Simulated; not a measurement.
# La2O2F2, PBE: a self-consistent calculation at fixed positions

Program: an electronic-structure code (development build), plane waves with its own PAW datasets. The cell is disordered. It was generated, and needn't be a real material.

## Input

Lengths are in Å, energies in eV and positions fractional. Keys for the starting density, mixing and convergence are left out.

```yaml
crystal:
  lattice:
    - [4.690769, -0.055984, -0.591721]
    - [0.245704, 4.530949, 0.776545]
    - [-0.3816, 0.017745, 5.218073]
  atoms:
    - { symbol: La, position: [0.77405, 0.760665, 0.463386] }
    - { symbol: La, position: [0.201402, 0.313732, 0.162895] }
    - { symbol: O, position: [0.337976, 0.589494, 0.709381] }
    - { symbol: O, position: [0.13982, 0.230994, 0.663819] }
    - { symbol: F, position: [0.265663, 0.897557, 0.872183] }
    - { symbol: F, position: [0.653649, 0.489928, 0.963026] }
kpoints:
  mp_grid: { grid: [4, 4, 4], shift: [0.0, 0.5, 0.5] }
magnetization:
  spin_polarized: false
scf:
  occupations: { method: fermi_dirac }
  lower_state_search: "off"
hamiltonian:
  pseudopotentials: { kind: paw }
  xc: pbe
basis:
  ecutwfc: 420
```

## Result

- Free energy: -15247.6208 eV per cell, -2541.2701 eV per atom (its zero depends on the PAW datasets)
- Energy extrapolated to zero smearing: -15247.5271 eV per cell
- Valence electrons: 48
- k-points at the start of the run: 32
- Spin: not polarised

Electrons near each atom are the smooth valence density's integral over a sphere (radii in Å: La 1.40, O 0.95, F 0.96). The spheres may overlap, only waves up to 11 Å⁻¹ are summed, and the values aren't ionic charges.

| Atom | Electrons |
|---|---|
| La 1 | 8.15 |
| La 2 | 8.16 |
| O 3 | 5.45 |
| O 4 | 5.45 |
| F 5 | 6.66 |
| F 6 | 6.67 |

Long-wave Fourier components of the smooth valence density, as its integral over the cell times exp(-iG·r), in electrons:

| h k l | d, Å | Re | Im |
|---|---|---|---|
| 0 0 1 | 5.050 | 3.16 | 8.19 |
| 1 0 0 | 4.628 | -0.51 | -9.62 |
| 0 1 0 | 4.532 | -7.36 | 1.37 |
| 1 0 -1 | 3.821 | -12.0 | -1.74 |
| 0 1 1 | 3.711 | -6.93 | -3.60 |
| 1 1 0 | 3.331 | -1.65 | -9.40 |
| 1 -1 0 | 3.152 | 10.4 | 0.57 |
| 0 1 -1 | 3.113 | 0.38 | -2.54 |
| 1 0 1 | 3.111 | 2.71 | -5.01 |
| 1 -1 -1 | 3.055 | -3.92 | -5.65 |
| 1 1 -1 | 2.804 | 1.68 | -14.2 |
| 1 1 1 | 2.758 | 12.3 | 0.99 |
| 0 0 2 | 2.525 | 0.58 | 0.56 |
| 1 0 -2 | 2.435 | 2.76 | 14.5 |

This state isn't known to be the ground state.
